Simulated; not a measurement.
# S4Nb3, r2SCAN with spin-orbit coupling: a self-consistent calculation at fixed positions

Program: an electronic-structure code (development build), plane waves with its own PAW datasets. The cell is a known structure type with other elements put in, at an estimated volume. It was generated, and needn't be a real material.

## Input

Lengths are in Å, energies in eV and positions fractional. Keys for the starting density, mixing and convergence are left out.

```yaml
crystal:
  lattice:
    - [0.0, 3.413762, 0.0]
    - [6.529326, -1.706881, 0.0]
    - [2.699199, 0.0, -5.487916]
  atoms:
    - { symbol: S, position: [0.6386, 0.2772, 0.0249] }
    - { symbol: S, position: [0.3614, 0.7228, 0.9751] }
    - { symbol: Nb, position: [0.0, 0.0, 0.0], spin: 1, spin_axis: [0.51663, 0.63042, -0.57936] }
    - { symbol: Nb, position: [0.2558, 0.5116, 0.693], spin: 1, spin_axis: [0.51663, 0.63042, -0.57936] }
    - { symbol: Nb, position: [0.7442, 0.4884, 0.307], spin: 1, spin_axis: [0.51663, 0.63042, -0.57936] }
    - { symbol: S, position: [0.109, 0.218, 0.5497] }
    - { symbol: S, position: [0.891, 0.782, 0.4503] }
kpoints:
  mp_grid: { grid: [6, 3, 4], shift: [0.0, 0.0, 0.0] }
magnetization:
  noncollinear: true
  spin_orbit: true
scf:
  occupations: { method: fermi_dirac }
hamiltonian:
  pseudopotentials: { kind: paw_fr }
  xc: r2scan
basis:
  ecutwfc: 500
```

## Result

- Free energy: -17305.3377 eV per cell, -2472.1911 eV per atom (its zero depends on the PAW datasets)
- Energy extrapolated to zero smearing: -17305.2921 eV per cell
- Valence electrons: 63
- k-points at the start of the run: 38
- Spin: spinor wavefunctions
- Total spin moment of the cell: about (0.7, 0.9, -0.8) μB

Electrons near each atom are the smooth valence density's integral over a sphere (radii in Å: S 1.32, Nb 1.40). The spheres may overlap, only waves up to 11 Å⁻¹ are summed, and the values aren't ionic charges. The spin moments are the program's own, under a smooth weight round each atom that overlaps its neighbours', so an atom can show some of a neighbour's spin and they needn't add up to the total.

| Atom | Electrons | Spin moment (x, y, z), μB |
|---|---|---|
| S 1 | 5.60 | 0.02, 0.02, -0.02 |
| S 2 | 5.60 | 0.02, 0.02, -0.02 |
| Nb 3 | 11.45 | 0.40, 0.49, -0.45 |
| Nb 4 | 11.55 | 0.03, 0.03, -0.03 |
| Nb 5 | 11.55 | 0.03, 0.03, -0.03 |
| S 6 | 5.66 | 0.01, 0.02, -0.02 |
| S 7 | 5.66 | 0.01, 0.02, -0.02 |

Long-wave Fourier components of the smooth valence density, as the integral over the cell of the density times exp(-iG·r), in electrons:

| h k l | d, Å | Re | Im |
|---|---|---|---|
| 0 1 0 | 5.859 | -10.3 | 0.00 |
| 0 0 1 | 5.488 | 3.29 | 0.00 |
| 0 1 1 | 5.354 | 14.2 | 0.00 |
| 0 1 -1 | 3.337 | 10.8 | 0.00 |
| 1 0 0 | 3.277 | 7.64 | 0.00 |
| 1 -1 0 | 3.277 | 7.65 | 0.00 |
| 0 2 1 | 3.248 | 4.77 | 0.00 |
| 0 1 2 | 3.057 | 13.1 | 0.00 |
| 1 0 1 | 2.981 | 14.0 | 0.00 |
| 1 -1 -1 | 2.981 | 14.0 | 0.00 |
| 0 2 0 | 2.929 | 10.1 | 0.00 |
| 0 0 2 | 2.744 | 4.81 | 0.00 |
| 0 2 2 | 2.677 | -11.3 | 0.00 |
| 1 0 -1 | 2.672 | -12.0 | 0.00 |

This state isn't known to be the ground state.
